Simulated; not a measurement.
# Zr2S2Sn2, PBE: a self-consistent calculation at fixed positions

Program: an electronic-structure code (development build), plane waves with its own PAW datasets. The cell is a known structure type with other elements put in, then strained and with its atoms displaced. It was generated, and needn't be a real material.

## Input

Lengths are in Å, energies in eV and positions fractional. Keys for the starting density, mixing and convergence are left out.

```yaml
crystal:
  lattice:
    - [3.818091, -0.062359, 0.01926]
    - [-0.062359, 3.856239, 0.012805]
    - [0.042594, 0.02832, 8.534308]
  atoms:
    - { symbol: Zr, position: [0.022569, 0.533978, 0.283326] }
    - { symbol: Zr, position: [0.525764, 0.994273, 0.713618] }
    - { symbol: S, position: [0.983592, 0.44227, 0.637376] }
    - { symbol: S, position: [0.498503, 0.00073, 0.396346] }
    - { symbol: Sn, position: [0.983727, 0.979887, 0.991191] }
    - { symbol: Sn, position: [0.513822, 0.510191, 0.99805] }
kpoints:
  mp_grid: { grid: [5, 5, 2], shift: [0.5, 0.5, 0.5] }
magnetization:
  spin_polarized: false
scf:
  occupations: { method: fermi_dirac }
  lower_state_search: "off"
hamiltonian:
  pseudopotentials: { kind: paw }
  xc: pbe
basis:
  ecutwfc: 420
```

## Result

- Free energy: -22224.6330 eV per cell, -3704.1055 eV per atom (its zero depends on the PAW datasets)
- Energy extrapolated to zero smearing: -22224.5966 eV per cell
- Valence electrons: 64
- k-points at the start of the run: 25
- Spin: not polarised

Electrons near each atom are the smooth valence density's integral over a sphere (radii in Å: Zr 1.40, S 1.32, Sn 1.40). The spheres may overlap, only waves up to 11 Å⁻¹ are summed, and the values aren't ionic charges.

| Atom | Electrons |
|---|---|
| Zr 1 | 9.82 |
| Zr 2 | 9.97 |
| S 3 | 5.37 |
| S 4 | 5.32 |
| Sn 5 | 12.65 |
| Sn 6 | 12.64 |

Long-wave Fourier components of the smooth valence density, as its integral over the cell times exp(-iG·r), in electrons:

| h k l | d, Å | Re | Im |
|---|---|---|---|
| 0 0 1 | 8.534 | 13.3 | 1.67 |
| 0 0 2 | 4.267 | 6.50 | 1.01 |
| 0 1 0 | 3.855 | 0.38 | 2.40 |
| 1 0 0 | 3.816 | -0.04 | 2.35 |
| 0 1 1 | 3.522 | 1.21 | 11.6 |
| 0 1 -1 | 3.504 | -2.91 | -7.14 |
| 1 0 1 | 3.497 | -1.83 | -6.90 |
| 1 0 -1 | 3.471 | 2.98 | 9.80 |
| 0 1 2 | 2.870 | -0.55 | 1.06 |
| 1 0 2 | 2.859 | -0.26 | 1.83 |
| 0 1 -2 | 2.851 | 2.24 | -0.32 |
| 0 0 3 | 2.845 | 24.8 | 0.79 |
| 1 0 -2 | 2.830 | -2.02 | 0.79 |
| 1 -1 0 | 2.757 | 0.24 | 0.86 |

This state isn't known to be the ground state.
